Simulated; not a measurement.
# CrBi6Mg, r2SCAN with spin-orbit coupling: a self-consistent calculation at fixed positions

Program: an electronic-structure code (development build), plane waves with its own PAW datasets. The cell is a known structure type with other elements put in, at an estimated volume. It was generated, and needn't be a real material.

## Input

Lengths are in Å, energies in eV and positions fractional. Keys for the starting density, mixing and convergence are left out.

```yaml
crystal:
  lattice:
    - [6.910421, 0.0, 0.0]
    - [-3.455211, 5.984607, 0.0]
    - [0.0, -3.989733, 5.946681]
  atoms:
    - { symbol: Cr, position: [0.0, 0.0, 0.0], spin: 3, spin_axis: [0.1142, 0.07137, 0.99089] }
    - { symbol: Bi, position: [0.245, 0.9, 0.76] }
    - { symbol: Bi, position: [0.86, 0.105, 0.76] }
    - { symbol: Bi, position: [0.655, 0.515, 0.76] }
    - { symbol: Bi, position: [0.755, 0.1, 0.24] }
    - { symbol: Bi, position: [0.14, 0.895, 0.24] }
    - { symbol: Bi, position: [0.345, 0.485, 0.24] }
    - { symbol: Mg, position: [0.5, 0.0, 0.5] }
kpoints:
  mp_grid: { grid: [3, 4, 3], shift: [0.0, 0.0, 0.0] }
magnetization:
  noncollinear: true
  spin_orbit: true
scf:
  occupations: { method: fermi_dirac }
hamiltonian:
  pseudopotentials: { kind: paw_fr }
  xc: r2scan
basis:
  ecutwfc: 500
```

## Result

- Free energy: -79567.5705 eV per cell, -9945.9463 eV per atom (its zero depends on the PAW datasets)
- Energy extrapolated to zero smearing: -79567.4788 eV per cell
- Valence electrons: 114
- k-points at the start of the run: 19
- Spin: spinor wavefunctions
- Total spin moment of the cell: about (0.2, 0.2, 2.1) μB

Electrons near each atom are the smooth valence density's integral over a sphere (radii in Å: Cr 1.40, Bi 1.40, Mg 1.40). The spheres may overlap, only waves up to 11 Å⁻¹ are summed, and the values aren't ionic charges. The spin moments are the program's own, under a smooth weight round each atom that overlaps its neighbours', so an atom can show some of a neighbour's spin and they needn't add up to the total.

| Atom | Electrons | Spin moment (x, y, z), μB |
|---|---|---|
| Cr 1 | 13.99 | 0.25, 0.16, 2.13 |
| Bi 2 | 12.96 | -0.01, 0.00, -0.02 |
| Bi 3 | 12.97 | 0.00, 0.00, -0.02 |
| Bi 4 | 12.97 | 0.00, 0.00, -0.01 |
| Bi 5 | 12.96 | -0.01, 0.00, -0.02 |
| Bi 6 | 12.97 | 0.00, 0.00, -0.02 |
| Bi 7 | 12.97 | 0.00, 0.00, -0.01 |
| Mg 8 | 9.43 | 0.00, 0.00, -0.01 |

Long-wave Fourier components of the smooth valence density, as its integral over the cell times exp(-iG·r), in electrons:

| h k l | d, Å | Re | Im |
|---|---|---|---|
| 0 0 1 | 5.947 | 8.30 | 0.00 |
| 0 1 -1 | 5.674 | 6.19 | 0.00 |
| 1 -1 0 | 5.674 | 6.18 | 0.00 |
| 1 0 0 | 5.674 | 6.18 | 0.00 |
| 0 1 0 | 4.970 | 34.4 | 0.00 |
| 1 -1 1 | 4.970 | 34.4 | 0.00 |
| 1 0 -1 | 4.970 | 34.4 | 0.00 |
| 1 -1 -1 | 3.576 | 7.13 | 0.00 |
| 1 0 1 | 3.576 | 7.13 | 0.00 |
| 0 1 -2 | 3.576 | 7.13 | 0.00 |
| 1 -2 1 | 3.455 | -6.01 | 0.00 |
| 1 1 -1 | 3.455 | -6.01 | 0.00 |
| 2 -1 0 | 3.455 | -6.01 | 0.00 |
| 0 1 1 | 3.065 | 1.97 | 0.00 |

This state isn't known to be the ground state.
